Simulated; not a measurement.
# YOs2Si2, LDA: a self-consistent calculation at fixed positions

Program: an electronic-structure code (development build), plane waves with its own PAW datasets. The cell is a slab in vacuum. It was generated, and needn't be a real material.

## Input

Lengths are in Å, energies in eV and positions fractional. Keys for the starting density, mixing and convergence are left out.

```yaml
crystal:
  lattice:
    - [5.599291, 0.0, 0.0]
    - [1.479278, -3.791881, 0.0]
    - [0.0, 0.0, 20.01431579]
  atoms:
    - { symbol: "Y", position: [0.257287, 0.81048, 0.57530399] }
    - { symbol: Os, position: [0.702228, 0.188524, 0.51712952] }
    - { symbol: Os, position: [0.564966, 0.720811, 0.42469601] }
    - { symbol: Si, position: [0.327274, 0.370119, 0.45390052] }
    - { symbol: Si, position: [0.890431, 0.583497, 0.49573051] }
kpoints:
  mp_grid: { grid: [4, 5, 1], shift: [0.0, 0.5, 0.0] }
magnetization:
  spin_polarized: false
scf:
  occupations: { method: fermi_dirac, width: 0.0109 }
  lower_state_search: "off"
hamiltonian:
  pseudopotentials: { kind: paw }
  xc: lda
efield:
  axis: 3
  dipole_correction: true
basis:
  ecutwfc: 420
```

## Result

- Free energy: -27194.7454 eV per cell, -5438.9491 eV per atom (its zero depends on the PAW datasets)
- Energy extrapolated to zero smearing: -27194.7431 eV per cell
- Valence electrons: 51
- k-points at the start of the run: 11
- Spin: not polarised

Electrons near each atom are the smooth valence density's integral over a sphere (radii in Å: Y 1.40, Os 1.40, Si 1.40). The spheres may overlap, only waves up to 11 Å⁻¹ are summed, and the values aren't ionic charges.

| Atom | Electrons |
|---|---|
| Y 1 | 8.75 |
| Os 2 | 15.08 |
| Os 3 | 14.90 |
| Si 4 | 3.74 |
| Si 5 | 4.23 |

Long-wave Fourier components of the smooth valence density, as its integral over the cell times exp(-iG·r), in electrons:

| h k l | d, Å | Re | Im |
|---|---|---|---|
| 0 0 1 | 20.014 | -46.9 | -1.86 |
| 0 0 2 | 10.007 | 36.2 | 3.04 |
| 0 0 3 | 6.671 | -22.3 | -3.05 |
| 1 0 0 | 5.216 | -15.4 | 9.18 |
| 1 0 1 | 5.048 | 17.7 | -4.32 |
| 1 0 -1 | 5.048 | 10.0 | -14.4 |
| 0 0 4 | 5.004 | 8.95 | 1.74 |
| 1 0 2 | 4.626 | -15.9 | 1.23 |
| 1 0 -2 | 4.626 | -3.36 | 18.4 |
| 1 0 3 | 4.109 | 10.7 | -0.51 |
| 1 0 -3 | 4.109 | -2.46 | -20.0 |
| 0 0 5 | 4.003 | 0.91 | 0.50 |
| 0 1 0 | 3.792 | 1.76 | 6.09 |
| 1 1 0 | 3.792 | 9.79 | -4.96 |

This state isn't known to be the ground state.
